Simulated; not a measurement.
# Si4Ta4Ir4, LDA with spin-orbit coupling: a self-consistent calculation at fixed positions

Program: an electronic-structure code (development build), plane waves with its own PAW datasets. The cell matches entry 7222613 of the Crystallography Open Database, at 1.027 times its volume per atom.

## Input

Lengths are in Å, energies in eV and positions fractional. Keys for the starting density, mixing and convergence are left out.

```yaml
crystal:
  lattice:
    - [6.438837, 0.0, 0.0]
    - [0.0, 3.821164, 0.0]
    - [0.0, 0.0, 7.33356]
  atoms:
    - { symbol: Si, position: [0.7327, 0.25, 0.3772] }
    - { symbol: Si, position: [0.7673, 0.75, 0.8772] }
    - { symbol: Si, position: [0.2327, 0.25, 0.1228] }
    - { symbol: Si, position: [0.2673, 0.75, 0.6228] }
    - { symbol: Ta, position: [0.97618, 0.25, 0.6721] }
    - { symbol: Ta, position: [0.52382, 0.75, 0.1721] }
    - { symbol: Ta, position: [0.47618, 0.25, 0.8279] }
    - { symbol: Ta, position: [0.02382, 0.75, 0.3279] }
    - { symbol: Ir, position: [0.35459, 0.25, 0.43558] }
    - { symbol: Ir, position: [0.14541, 0.75, 0.93558] }
    - { symbol: Ir, position: [0.85459, 0.25, 0.06442] }
    - { symbol: Ir, position: [0.64541, 0.75, 0.56442] }
kpoints:
  mp_grid: { grid: [3, 5, 3], shift: [0.0, 0.0, 0.5] }
magnetization:
  noncollinear: true
  spin_orbit: true
scf:
  occupations: { method: fermi_dirac }
hamiltonian:
  pseudopotentials: { kind: paw_fr }
  xc: lda
basis:
  ecutwfc: 420
```

## Result

- Free energy: -88037.5542 eV per cell, -7336.4628 eV per atom (its zero depends on the PAW datasets)
- Energy extrapolated to zero smearing: -88037.4967 eV per cell
- Valence electrons: 136
- k-points at the start of the run: 12
- Spin: spinor wavefunctions, with every site's spin moment under 0.01 μB

Electrons near each atom are the smooth valence density's integral over a sphere (radii in Å: Si 1.40, Ta 1.40, Ir 1.40). The spheres may overlap, only waves up to 11 Å⁻¹ are summed, and the values aren't ionic charges.

| Atom | Electrons |
|---|---|
| Si 1 | 4.18 |
| Si 2 | 4.18 |
| Si 3 | 4.18 |
| Si 4 | 4.18 |
| Ta 5 | 11.19 |
| Ta 6 | 11.19 |
| Ta 7 | 11.19 |
| Ta 8 | 11.19 |
| Ir 9 | 16.35 |
| Ir 10 | 16.35 |
| Ir 11 | 16.35 |
| Ir 12 | 16.35 |

Long-wave Fourier components of the smooth valence density, as its integral over the cell times exp(-iG·r), in electrons:

| h k l | d, Å | Re | Im |
|---|---|---|---|
| 1 0 1 | 4.838 | 13.3 | 0.00 |
| 1 0 -1 | 4.838 | 13.3 | 0.00 |
| 0 0 2 | 3.667 | 14.8 | 0.00 |
| 0 1 1 | 3.389 | 4.72 | 0.00 |
| 0 1 -1 | 3.389 | -4.72 | 0.00 |
| 2 0 0 | 3.219 | 11.1 | 0.00 |
| 1 0 2 | 3.186 | 22.5 | 0.00 |
| 1 0 -2 | 3.186 | -22.5 | 0.00 |
| 1 1 1 | 2.999 | 24.0 | 0.00 |
| 1 1 -1 | 2.999 | 24.0 | 0.00 |
| 1 -1 1 | 2.999 | -24.0 | 0.00 |
| 1 -1 -1 | 2.999 | -24.0 | 0.00 |
| 2 0 1 | 2.948 | 7.68 | 0.00 |
| 2 0 -1 | 2.948 | -7.68 | 0.00 |

This state isn't known to be the ground state.
